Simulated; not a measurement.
# Ga16Na4, r2SCAN: a self-consistent calculation at fixed positions

Program: an electronic-structure code (development build), plane waves with its own PAW datasets. The cell is disordered. It was generated, and needn't be a real material.

## Input

Lengths are in Å, energies in eV and positions fractional. Keys for the starting density, mixing and convergence are left out.

```yaml
crystal:
  lattice:
    - [7.933558, 0.80207, 0.500746]
    - [1.596429, 7.952293, -0.456717]
    - [-0.894684, 1.193181, 6.86411]
  atoms:
    - { symbol: Ga, position: [0.167429, 0.488546, 0.486176] }
    - { symbol: Ga, position: [0.5983, 0.257918, 0.670449] }
    - { symbol: Ga, position: [0.201057, 0.239484, 0.255187] }
    - { symbol: Ga, position: [0.740436, 0.743262, 0.939231] }
    - { symbol: Ga, position: [0.44904, 0.590914, 0.531444] }
    - { symbol: Ga, position: [0.399053, 0.876618, 0.829165] }
    - { symbol: Ga, position: [0.622761, 0.924906, 0.573058] }
    - { symbol: Ga, position: [0.519084, 0.8909, 0.188539] }
    - { symbol: Na, position: [0.932919, 0.146885, 0.484189] }
    - { symbol: Na, position: [0.267914, 0.256485, 0.846452] }
    - { symbol: Na, position: [0.897962, 0.803276, 0.304994] }
    - { symbol: Na, position: [0.823953, 0.526485, 0.626616] }
    - { symbol: Ga, position: [0.229313, 0.634986, 0.822618] }
    - { symbol: Ga, position: [0.58997, 0.176286, 0.282406] }
    - { symbol: Ga, position: [0.913602, 0.269762, 0.974277] }
    - { symbol: Ga, position: [0.212347, 0.830059, 0.120876] }
    - { symbol: Ga, position: [0.935542, 0.955436, 0.864325] }
    - { symbol: Ga, position: [0.294074, 0.929385, 0.459034] }
    - { symbol: Ga, position: [0.358524, 0.487889, 0.187757] }
    - { symbol: Ga, position: [0.586081, 0.489834, 0.925219] }
kpoints:
  mp_grid: { grid: [3, 3, 3], shift: [0.5, 0.0, 0.5] }
magnetization:
  spin_polarized: false
scf:
  occupations: { method: fermi_dirac, width: 0.0304 }
  lower_state_search: "off"
hamiltonian:
  pseudopotentials: { kind: paw }
  xc: r2scan
basis:
  ecutwfc: 500
```

## Result

- Free energy: -66596.2842 eV per cell, -3329.8142 eV per atom (its zero depends on the PAW datasets)
- Energy extrapolated to zero smearing: -66596.2684 eV per cell
- Valence electrons: 244
- k-points at the start of the run: 14
- Spin: not polarised

Electrons near each atom are the smooth valence density's integral over a sphere (radii in Å: Ga 1.40, Na 1.40). The spheres may overlap, only waves up to 11 Å⁻¹ are summed, and the values aren't ionic charges.

| Atom | Electrons |
|---|---|
| Ga 1 | 11.96 |
| Ga 2 | 11.86 |
| Ga 3 | 11.88 |
| Ga 4 | 11.98 |
| Ga 5 | 11.96 |
| Ga 6 | 12.06 |
| Ga 7 | 11.94 |
| Ga 8 | 12.02 |
| Na 9 | 8.29 |
| Na 10 | 8.30 |
| Na 11 | 8.32 |
| Na 12 | 8.34 |
| Ga 13 | 11.92 |
| Ga 14 | 11.89 |
| Ga 15 | 11.77 |
| Ga 16 | 12.04 |
| Ga 17 | 11.86 |
| Ga 18 | 12.04 |
| Ga 19 | 12.07 |
| Ga 20 | 11.95 |

Long-wave Fourier components of the smooth valence density, as its integral over the cell times exp(-iG·r), in electrons:

| h k l | d, Å | Re | Im |
|---|---|---|---|
| 0 1 0 | 7.732 | 5.59 | 13.2 |
| 1 0 0 | 7.624 | -31.4 | -17.6 |
| 0 0 1 | 6.977 | 3.61 | 6.20 |
| 1 1 0 | 6.468 | 11.5 | 1.55 |
| 0 1 1 | 5.473 | -8.82 | -2.78 |
| 1 0 -1 | 5.356 | 28.3 | 3.23 |
| 1 0 1 | 4.961 | -12.7 | 4.74 |
| 0 1 -1 | 4.929 | 7.17 | 21.5 |
| 1 1 1 | 4.798 | 19.0 | 0.44 |
| 1 -1 0 | 4.770 | -3.78 | 23.8 |
| 1 1 -1 | 4.691 | 2.21 | -24.6 |
| 1 -1 -1 | 4.162 | 14.4 | -4.12 |
| 1 2 0 | 3.951 | -9.12 | -19.8 |
| 2 1 0 | 3.908 | -2.02 | -8.57 |

This state isn't known to be the ground state.
